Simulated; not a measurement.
# Li4Fe2Si2O8, PBE +U: a self-consistent calculation at fixed positions

Program: an electronic-structure code (development build), plane waves with its own PAW datasets. The cell is strained, with displaced atoms. It was generated, and needn't be a real material.

## Input

Lengths are in Å, energies in eV and positions fractional. Keys for the starting density, mixing and convergence are left out.

```yaml
crystal:
  lattice:
    - [6.303502, 0.037534, 0.04619]
    - [0.031996, 5.225307, -0.082795]
    - [0.036584, -0.076926, 5.022186]
  atoms:
    - { symbol: Li, position: [0.235939, 0.325157, 0.005231] }
    - { symbol: Li, position: [0.252151, 0.683312, 0.50048] }
    - { symbol: Li, position: [0.754136, 0.321032, 0.014365] }
    - { symbol: Li, position: [0.752992, 0.662924, 0.515525] }
    - { symbol: Fe, position: [0.497937, 0.827389, 0.995287] }
    - { symbol: Fe, position: [0.997371, 0.17496, 0.496976] }
    - { symbol: Si, position: [0.991517, 0.833112, 0.01274] }
    - { symbol: Si, position: [0.497817, 0.177628, 0.502801] }
    - { symbol: O, position: [0.227853, 0.691828, 0.886695] }
    - { symbol: O, position: [0.278482, 0.32548, 0.395568] }
    - { symbol: O, position: [0.78284, 0.685015, 0.901352] }
    - { symbol: O, position: [0.702667, 0.320882, 0.383492] }
    - { symbol: O, position: [0.000535, 0.125363, 0.924782] }
    - { symbol: O, position: [0.489446, 0.872836, 0.417662] }
    - { symbol: O, position: [0.493482, 0.165336, 0.838501] }
    - { symbol: O, position: [0.989547, 0.827071, 0.352119] }
  symmetry: { detect: false, time_reversal: true }
kpoints:
  mp_grid: { grid: [3, 4, 4], shift: [0.0, 0.5, 0.0] }
magnetization:
  spin_polarized: true
scf:
  occupations: { method: cold, width: 0.0114 }
  lower_state_search: "off"
hamiltonian:
  pseudopotentials: { kind: paw }
  xc: pbe
  hubbard:
    projectors: all-electron-ortho-atomic
    sites: [{ species: Fe, l: d, u_eff: 4.05 }]
basis:
  ecutwfc: 420
```

## Result

- Free energy: -15602.6675 eV per cell, -975.1667 eV per atom (its zero depends on the PAW datasets)
- Energy extrapolated to zero smearing: -15602.6675 eV per cell
- Valence electrons: 100
- k-points at the start of the run: 24
- Spin: collinear
- Total spin moment of the cell: about 0.0 μB

Electrons near each atom are the smooth valence density's integral over a sphere (radii in Å: Li 1.40, Fe 1.40, Si 1.40, O 0.95). The spheres may overlap, only waves up to 11 Å⁻¹ are summed, and the values aren't ionic charges. The spin moments are the program's own, from other spheres that don't overlap.

| Atom | Electrons | Spin moment, μB |
|---|---|---|
| Li 1 | 3.73 | 0.00 |
| Li 2 | 3.95 | 0.00 |
| Li 3 | 3.80 | 0.00 |
| Li 4 | 3.74 | 0.00 |
| Fe 5 | 15.69 | -3.23 |
| Fe 6 | 15.46 | 3.25 |
| Si 7 | 6.65 | 0.00 |
| Si 8 | 6.89 | 0.00 |
| O 9 | 5.80 | -0.04 |
| O 10 | 5.83 | 0.03 |
| O 11 | 5.86 | -0.03 |
| O 12 | 5.86 | 0.02 |
| O 13 | 5.87 | 0.03 |
| O 14 | 5.84 | -0.03 |
| O 15 | 5.83 | -0.04 |
| O 16 | 5.83 | 0.05 |

Long-wave Fourier components of the smooth valence density, as its integral over the cell times exp(-iG·r), in electrons:

| h k l | d, Å | Re | Im |
|---|---|---|---|
| 1 0 0 | 6.303 | -0.50 | -0.36 |
| 0 1 0 | 5.223 | 14.8 | 0.30 |
| 0 0 1 | 5.020 | -0.08 | -0.25 |
| 1 1 0 | 4.046 | 0.27 | -14.8 |
| 1 -1 0 | 3.997 | -0.21 | 14.1 |
| 1 0 1 | 3.955 | -14.5 | -1.44 |
| 1 0 -1 | 3.898 | -16.2 | 2.06 |
| 0 1 -1 | 3.677 | 2.51 | 19.4 |
| 0 1 1 | 3.564 | -0.84 | 20.5 |
| 1 -1 1 | 3.179 | -7.69 | -1.24 |
| 1 1 -1 | 3.173 | -8.33 | 0.87 |
| 2 0 0 | 3.151 | 19.1 | 1.92 |
| 1 1 1 | 3.128 | -7.60 | -3.17 |
| 1 -1 -1 | 3.077 | -7.35 | 2.42 |

This state isn't known to be the ground state.
